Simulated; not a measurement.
# C4NOH11, PBE: a self-consistent calculation at fixed positions

Program: an electronic-structure code (development build), plane waves with its own PAW datasets. The system is an isolated atom, molecule or cluster in a periodic box.

## Input

Lengths are in Å, energies in eV and positions fractional. Keys for the starting density, mixing and convergence are left out.

```yaml
crystal:
  lattice:
    - [12.57031, 0.0, 0.0]
    - [0.0, 15.390998, 0.0]
    - [0.0, 0.0, 13.134567]
  atoms:
    - { symbol: C, position: [0.554162227, 0.645699995, 0.414469359] }
    - { symbol: C, position: [0.432126759, 0.628640462, 0.463280795] }
    - { symbol: "N", position: [0.425305186, 0.537542772, 0.491680888] }
    - { symbol: C, position: [0.49250001, 0.526914784, 0.586236693] }
    - { symbol: O, position: [0.470550027, 0.438565633, 0.633745983] }
    - { symbol: C, position: [0.530055178, 0.37608617, 0.568947184] }
    - { symbol: H, position: [0.55195389, 0.690311713, 0.362890683] }
    - { symbol: H, position: [0.572559041, 0.587655415, 0.364917245] }
    - { symbol: H, position: [0.611837577, 0.648112435, 0.470002272] }
    - { symbol: H, position: [0.379180132, 0.636070547, 0.403205696] }
    - { symbol: H, position: [0.434095309, 0.67219636, 0.530878143] }
    - { symbol: H, position: [0.440753157, 0.497916594, 0.437327825] }
    - { symbol: H, position: [0.57970142, 0.529018353, 0.553961381] }
    - { symbol: H, position: [0.482510485, 0.566294855, 0.637109317] }
    - { symbol: H, position: [0.506821485, 0.309688287, 0.595783678] }
    - { symbol: H, position: [0.49096081, 0.376362722, 0.492399777] }
    - { symbol: H, position: [0.620819868, 0.39226129, 0.561398175] }
kpoints:
  mp_grid: { grid: [1, 1, 1], shift: [0.0, 0.0, 0.0] }
magnetization:
  spin_polarized: false
scf:
  occupations: { method: fixed }
  lower_state_search: "off"
hamiltonian:
  pseudopotentials: { kind: paw }
  xc: pbe
basis:
  ecutwfc: 420
```

## Result

- Free energy: -2128.2028 eV per cell, -125.1884 eV per atom (its zero depends on the PAW datasets)
- Valence electrons: 38
- k-points at the start of the run: 1
- Spin: not polarised

Electrons near each atom are the smooth valence density's integral over a sphere (radii in Å: C 1.06, N 1.02, O 0.95, H 0.66). The spheres may overlap, only waves up to 11 Å⁻¹ are summed, and the values aren't ionic charges.

| Atom | Electrons |
|---|---|
| C 1 | 4.65 |
| C 2 | 4.61 |
| N 3 | 5.51 |
| C 4 | 4.69 |
| O 5 | 5.78 |
| C 6 | 4.47 |
| H 7 | 1.05 |
| H 8 | 0.84 |
| H 9 | 0.96 |
| H 10 | 0.95 |
| H 11 | 0.85 |
| H 12 | 1.08 |
| H 13 | 0.80 |
| H 14 | 1.15 |
| H 15 | 0.84 |
| H 16 | 0.86 |
| H 17 | 0.79 |

Long-wave Fourier components of the smooth valence density, as its integral over the cell times exp(-iG·r), in electrons:

| h k l | d, Å | Re | Im |
|---|---|---|---|
| 0 1 0 | 15.391 | -29.6 | 4.88 |
| 0 0 1 | 13.135 | -31.9 | 4.54 |
| 1 0 0 | 12.570 | -34.4 | -2.20 |
| 0 1 1 | 9.991 | 31.3 | -9.59 |
| 0 1 -1 | 9.991 | 18.3 | 0.37 |
| 1 1 0 | 9.736 | 27.8 | -1.39 |
| 1 -1 0 | 9.736 | 26.0 | 6.35 |
| 1 0 1 | 9.082 | 29.5 | -2.57 |
| 1 0 -1 | 9.082 | 28.1 | 6.83 |
| 1 1 1 | 7.821 | -30.0 | 6.97 |
| 1 1 -1 | 7.821 | -17.1 | -4.16 |
| 1 -1 1 | 7.821 | -15.9 | -1.58 |
| 1 -1 -1 | 7.821 | -26.7 | -10.4 |
| 0 2 0 | 7.696 | 11.6 | -5.40 |

This state isn't known to be the ground state.
